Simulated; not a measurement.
# CoLiSi, PBE: a self-consistent calculation at fixed positions

Program: an electronic-structure code (development build), plane waves with its own PAW datasets. The cell is a known structure type with other elements put in, then strained and with its atoms displaced. It was generated, and needn't be a real material.

## Input

Lengths are in Å, energies in eV and positions fractional. Keys for the starting density, mixing and convergence are left out.

```yaml
crystal:
  lattice:
    - [0.123387, 2.964735, 2.843911]
    - [2.973171, 0.031978, 2.935319]
    - [2.895855, 2.978827, 0.109294]
  atoms:
    - { symbol: Co, position: [0.912225, 0.072043, 0.987688] }
    - { symbol: Li, position: [0.533451, 0.523774, 0.436385] }
    - { symbol: Si, position: [0.210913, 0.297418, 0.254576] }
kpoints:
  mp_grid: { grid: [6, 5, 6], shift: [0.0, 0.0, 0.0] }
magnetization:
  spin_polarized: false
scf:
  occupations: { method: fermi_dirac }
  lower_state_search: "off"
hamiltonian:
  pseudopotentials: { kind: paw }
  xc: pbe
basis:
  ecutwfc: 420
```

## Result

- Free energy: -5966.1104 eV per cell, -1988.7035 eV per atom (its zero depends on the PAW datasets)
- Energy extrapolated to zero smearing: -5966.0727 eV per cell
- Valence electrons: 24
- k-points at the start of the run: 92
- Spin: not polarised

Electrons near each atom are the smooth valence density's integral over a sphere (radii in Å: Co 1.39, Li 1.40, Si 1.40). The spheres may overlap, only waves up to 11 Å⁻¹ are summed, and the values aren't ionic charges.

| Atom | Electrons |
|---|---|
| Co 1 | 16.50 |
| Li 2 | 3.09 |
| Si 3 | 3.36 |

Long-wave Fourier components of the smooth valence density, as its integral over the cell times exp(-iG·r), in electrons:

| h k l | d, Å | Re | Im |
|---|---|---|---|
| 1 1 1 | 3.436 | 11.3 | 3.77 |
| 0 1 0 | 3.387 | 9.57 | -6.92 |
| 0 0 1 | 3.262 | 11.2 | -1.04 |
| 1 0 0 | 3.241 | 9.50 | 6.12 |
| 1 0 1 | 2.955 | 10.9 | 7.52 |
| 0 1 1 | 2.867 | 12.3 | -3.75 |
| 1 1 0 | 2.830 | 12.9 | 0.63 |
| 1 2 1 | 2.089 | 11.2 | -2.92 |
| 1 1 2 | 2.074 | 11.0 | 3.11 |
| 2 1 1 | 2.049 | 8.77 | 6.24 |
| 1 -1 0 | 2.042 | 6.72 | 8.13 |
| 0 1 -1 | 2.038 | 9.75 | -5.72 |
| 1 0 -1 | 1.947 | 9.44 | 3.42 |
| 2 1 2 | 1.793 | 4.55 | 6.08 |

This state isn't known to be the ground state.
